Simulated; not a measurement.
# ThAu2In, revPBE: a self-consistent calculation at fixed positions

Program: an electronic-structure code (development build), plane waves with its own PAW datasets. The cell is strained, with displaced atoms. It was generated, and needn't be a real material.

## Input

Lengths are in Å, energies in eV and positions fractional. Keys for the starting density, mixing and convergence are left out.

```yaml
crystal:
  lattice:
    - [-0.131088, 3.770558, 3.609984]
    - [3.483135, 0.016553, 3.462343]
    - [3.514093, 3.653875, -0.014405]
  atoms:
    - { symbol: Th, position: [0.523758, 0.461713, 0.510664] }
    - { symbol: Au, position: [0.268114, 0.198443, 0.182938] }
    - { symbol: Au, position: [0.753, 0.804693, 0.689457] }
    - { symbol: In, position: [0.984692, 0.002912, 0.055506] }
kpoints:
  mp_grid: { grid: [4, 5, 4], shift: [0.0, 0.5, 0.0] }
magnetization:
  spin_polarized: false
scf:
  occupations: { method: fermi_dirac }
  lower_state_search: "off"
hamiltonian:
  pseudopotentials: { kind: paw }
  xc: revpbe
basis:
  ecutwfc: 420
```

## Result

- Free energy: -45170.4981 eV per cell, -11292.6245 eV per atom (its zero depends on the PAW datasets)
- Energy extrapolated to zero smearing: -45170.4732 eV per cell
- Valence electrons: 63
- k-points at the start of the run: 42
- Spin: not polarised

Electrons near each atom are the smooth valence density's integral over a sphere (radii in Å: Th 1.40, Au 1.40, In 1.40). The spheres may overlap, only waves up to 11 Å⁻¹ are summed, and the values aren't ionic charges.

| Atom | Electrons |
|---|---|
| Th 1 | 8.61 |
| Au 2 | 18.01 |
| Au 3 | 18.01 |
| In 4 | 11.59 |

Long-wave Fourier components of the smooth valence density, as its integral over the cell times exp(-iG·r), in electrons:

| h k l | d, Å | Re | Im |
|---|---|---|---|
| 1 0 0 | 4.312 | 1.71 | 2.03 |
| 0 0 1 | 4.134 | 3.21 | -2.56 |
| 1 1 1 | 4.105 | -5.43 | -5.46 |
| 0 1 0 | 4.080 | 12.9 | -1.78 |
| 1 0 1 | 3.701 | -12.0 | -12.4 |
| 0 1 1 | 3.561 | -10.1 | -11.8 |
| 1 1 0 | 3.539 | -11.9 | 3.10 |
| 2 1 1 | 2.605 | 28.2 | 3.56 |
| 1 -1 0 | 2.600 | 27.7 | -1.30 |
| 1 0 -1 | 2.568 | 26.2 | -6.45 |
| 1 1 2 | 2.533 | 21.6 | 8.58 |
| 0 1 -1 | 2.513 | 25.2 | -4.67 |
| 1 2 1 | 2.455 | 22.5 | 3.53 |
| 2 0 1 | 2.264 | 5.09 | 0.18 |

This state isn't known to be the ground state.
